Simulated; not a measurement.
# P2K4Be, a composed functional: a self-consistent calculation at fixed positions

Program: an electronic-structure code (development build), plane waves with its own PAW datasets. The cell is strained, with displaced atoms. It was generated, and needn't be a real material.

## Input

Lengths are in Å, energies in eV and positions fractional. Keys for the starting density, mixing and convergence are left out.

```yaml
crystal:
  lattice:
    - [5.666084, 0.019106, -0.011692]
    - [-2.816496, 4.94525, 0.04451]
    - [-0.028559, -3.236267, 8.444139]
  atoms:
    - { symbol: P, position: [0.068671, 0.166593, 0.237669] }
    - { symbol: P, position: [0.881558, 0.791243, 0.735291] }
    - { symbol: K, position: [0.355082, 0.779762, 0.15102] }
    - { symbol: K, position: [0.627736, 0.276902, 0.838142] }
    - { symbol: K, position: [0.204644, 0.421716, 0.629835] }
    - { symbol: K, position: [0.769517, 0.575003, 0.40368] }
    - { symbol: Be, position: [0.984465, 0.002143, 0.026275] }
kpoints:
  mp_grid: { grid: [4, 4, 2], shift: [0.5, 0.5, 0.5] }
magnetization:
  spin_polarized: false
scf:
  occupations: { method: fermi_dirac }
  lower_state_search: "off"
hamiltonian:
  pseudopotentials: { kind: paw }
  xc: { exchange: r2scan, correlation: pbesol }
basis:
  ecutwfc: 500
```

## Result

- Free energy: -7803.1571 eV per cell, -1114.7367 eV per atom (its zero depends on the PAW datasets)
- Energy extrapolated to zero smearing: -7803.1571 eV per cell
- Valence electrons: 48
- k-points at the start of the run: 16
- Spin: not polarised

Electrons near each atom are the smooth valence density's integral over a sphere (radii in Å: P 1.39, K 1.40, Be 1.31). The spheres may overlap, only waves up to 11 Å⁻¹ are summed, and the values aren't ionic charges.

| Atom | Electrons |
|---|---|
| P 1 | 4.61 |
| P 2 | 4.34 |
| K 3 | 7.83 |
| K 4 | 7.85 |
| K 5 | 7.85 |
| K 6 | 7.87 |
| Be 7 | 2.05 |

Long-wave Fourier components of the smooth valence density, as its integral over the cell times exp(-iG·r), in electrons:

| h k l | d, Å | Re | Im |
|---|---|---|---|
| 0 0 1 | 8.469 | -1.64 | 1.40 |
| 0 1 -1 | 4.848 | 2.13 | 3.45 |
| 1 0 0 | 4.846 | 1.21 | 0.85 |
| 1 -1 0 | 4.826 | 1.06 | -1.86 |
| 0 1 0 | 4.640 | -7.90 | 0.19 |
| 1 0 -1 | 4.592 | -1.91 | -1.30 |
| 1 -1 1 | 4.558 | -4.64 | 1.12 |
| 0 0 2 | 4.234 | -8.86 | -2.34 |
| 1 0 1 | 3.904 | -8.55 | -2.12 |
| 1 -1 -1 | 3.904 | -9.02 | -0.92 |
| 0 1 -2 | 3.877 | -8.58 | 4.01 |
| 0 1 1 | 3.575 | 16.9 | -3.66 |
| 1 0 -2 | 3.532 | 18.4 | 3.57 |
| 1 -1 2 | 3.509 | 17.6 | 0.41 |

This state isn't known to be the ground state.
